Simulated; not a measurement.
# HfNiSn, a composed functional: a self-consistent calculation at fixed positions

Program: an electronic-structure code (development build), plane waves with its own PAW datasets. The cell is strained, with displaced atoms. It was generated, and needn't be a real material.

## Input

Lengths are in Å, energies in eV and positions fractional. Keys for the starting density, mixing and convergence are left out.

```yaml
crystal:
  lattice:
    - [0.037535, 3.097108, 3.092612]
    - [3.114293, 0.048504, 3.081643]
    - [3.073986, 3.045832, 0.088811]
  atoms:
    - { symbol: Hf, position: [0.976187, 0.006925, 0.969126] }
    - { symbol: Ni, position: [0.508338, 0.582962, 0.417866] }
    - { symbol: Sn, position: [0.244786, 0.239372, 0.193279] }
kpoints:
  mp_grid: { grid: [3, 3, 4], shift: [0, 0, 0] }
magnetization:
  spin_polarized: false
scf:
  occupations: { method: methfessel_paxton, width: 0.0418 }
hamiltonian:
  pseudopotentials: { kind: paw }
  xc:
    exchange: pbe
    correlation: pbe
    exx: { coeff: 0.294, omega: 0.267 }
basis:
  ecutwfc: 420
```

## Result

The hybrid ran on the mesh above. Its free energy and density were then corrected to a 5×5×5 mesh, by adding the change that a PBE run showed between the two meshes.

- Free energy: -27587.1375 eV per cell, -9195.7125 eV per atom (its zero depends on the PAW datasets)
- Valence electrons: 58
- k-points at the start of the run: 19
- Spin: not polarised

Electrons near each atom are the smooth valence density's integral over a sphere (radii in Å: Hf 1.40, Ni 1.38, Sn 1.40). The spheres may overlap, only waves up to 11 Å⁻¹ are summed, and the values aren't ionic charges.

| Atom | Electrons |
|---|---|
| Hf 1 | 24.04 |
| Ni 2 | 17.86 |
| Sn 3 | 12.99 |

Long-wave Fourier components of the smooth valence density, as the integral over the cell of the density times exp(-iG·r), in electrons:

| h k l | d, Å | Re | Im |
|---|---|---|---|
| 1 1 1 | 3.595 | -0.57 | 15.1 |
| 1 0 0 | 3.537 | 4.43 | -5.68 |
| 0 1 0 | 3.519 | 6.88 | -2.71 |
| 0 0 1 | 3.458 | 9.02 | -12.2 |
| 0 1 1 | 3.075 | 23.6 | -0.90 |
| 1 0 1 | 3.046 | 21.1 | 8.93 |
| 1 1 0 | 3.041 | 20.6 | -6.50 |
| 1 2 1 | 2.190 | 27.4 | 0.08 |
| 2 1 1 | 2.188 | 28.4 | 7.27 |
| 1 -1 0 | 2.166 | 28.7 | 7.43 |
| 1 1 2 | 2.162 | 25.7 | 15.4 |
| 1 0 -1 | 2.135 | 27.7 | -8.34 |
| 0 1 -1 | 2.118 | 23.5 | -14.1 |
| 1 2 2 | 1.869 | 3.80 | 2.59 |

This state isn't known to be the ground state. Spin polarisation was switched off, and a magnetic state may lie much lower.
